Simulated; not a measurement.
# Na4F8Cr2, a composed functional: a self-consistent calculation at fixed positions

Program: an electronic-structure code (development build), plane waves with its own PAW datasets. The cell is a known structure type with other elements put in, then strained and with its atoms displaced. It was generated, and needn't be a real material.

## Input

Lengths are in Å, energies in eV and positions fractional. Keys for the starting density, mixing and convergence are left out.

```yaml
crystal:
  lattice:
    - [3.075693, 4.895932, -0.00379]
    - [3.143604, -4.938964, 0.139456]
    - [-0.165358, 0.110636, -7.206094]
  atoms:
    - { symbol: Na, position: [0.183802, 0.818099, 0.748287] }
    - { symbol: Na, position: [0.814714, 0.195595, 0.26331] }
    - { symbol: F, position: [0.747777, 0.81646, 0.748876] }
    - { symbol: F, position: [0.262904, 0.183615, 0.25974] }
    - { symbol: F, position: [0.817873, 0.723766, 0.247476] }
    - { symbol: F, position: [0.188016, 0.28633, 0.743074] }
    - { symbol: F, position: [0.251811, 0.75487, 0.4406] }
    - { symbol: F, position: [0.753874, 0.254879, 0.934457] }
    - { symbol: F, position: [0.747936, 0.241385, 0.565625] }
    - { symbol: F, position: [0.255846, 0.756143, 0.068719] }
    - { symbol: Na, position: [0.493614, 0.483587, 0.985773] }
    - { symbol: Na, position: [0.506538, 0.505251, 0.49482] }
    - { symbol: Cr, position: [0.856205, 0.145261, 0.748843] }
    - { symbol: Cr, position: [0.152678, 0.857015, 0.252723] }
kpoints:
  mp_grid: { grid: [4, 4, 3], shift: [0.5, 0.0, 0.5] }
magnetization:
  spin_polarized: false
scf:
  occupations: { method: gaussian, width: 0.0578 }
  lower_state_search: "off"
hamiltonian:
  pseudopotentials: { kind: paw }
  xc:
    exchange: { pbe: { weight: 1.0, kappa: 1.281, mu: 0.1471 } }
    correlation: lda
basis:
  ecutwfc: 420
```

## Result

- Free energy: -19215.6900 eV per cell, -1372.5493 eV per atom (its zero depends on the PAW datasets)
- Energy extrapolated to zero smearing: -19215.6654 eV per cell
- Valence electrons: 120
- k-points at the start of the run: 24
- Spin: not polarised

Electrons near each atom are the smooth valence density's integral over a sphere (radii in Å: Na 1.40, F 0.96, Cr 1.40). The spheres may overlap, only waves up to 11 Å⁻¹ are summed, and the values aren't ionic charges.

| Atom | Electrons |
|---|---|
| Na 1 | 8.22 |
| Na 2 | 8.23 |
| F 3 | 6.79 |
| F 4 | 6.79 |
| F 5 | 6.79 |
| F 6 | 6.80 |
| F 7 | 6.82 |
| F 8 | 6.83 |
| F 9 | 6.83 |
| F 10 | 6.85 |
| Na 11 | 8.21 |
| Na 12 | 8.22 |
| Cr 13 | 16.17 |
| Cr 14 | 16.24 |

Long-wave Fourier components of the smooth valence density, as its integral over the cell times exp(-iG·r), in electrons:

| h k l | d, Å | Re | Im |
|---|---|---|---|
| 0 0 1 | 7.199 | -1.94 | 0.62 |
| 0 1 0 | 5.283 | 8.29 | -0.82 |
| 1 0 0 | 5.223 | 9.08 | -0.41 |
| 1 -1 0 | 4.915 | -5.13 | -1.08 |
| 0 1 -1 | 4.373 | -15.7 | 0.36 |
| 1 0 -1 | 4.271 | 14.8 | -0.66 |
| 1 0 1 | 4.184 | -15.4 | 0.35 |
| 0 1 1 | 4.154 | 13.5 | -0.50 |
| 1 -1 1 | 4.116 | -23.3 | 0.45 |
| 1 -1 -1 | 4.005 | 23.4 | -2.19 |
| 0 0 2 | 3.599 | -28.1 | 2.41 |
| 1 1 0 | 3.107 | 46.9 | -0.39 |
| 0 1 -2 | 3.052 | -33.8 | 0.99 |
| 1 0 -2 | 2.994 | -33.0 | 1.42 |

This state isn't known to be the ground state.
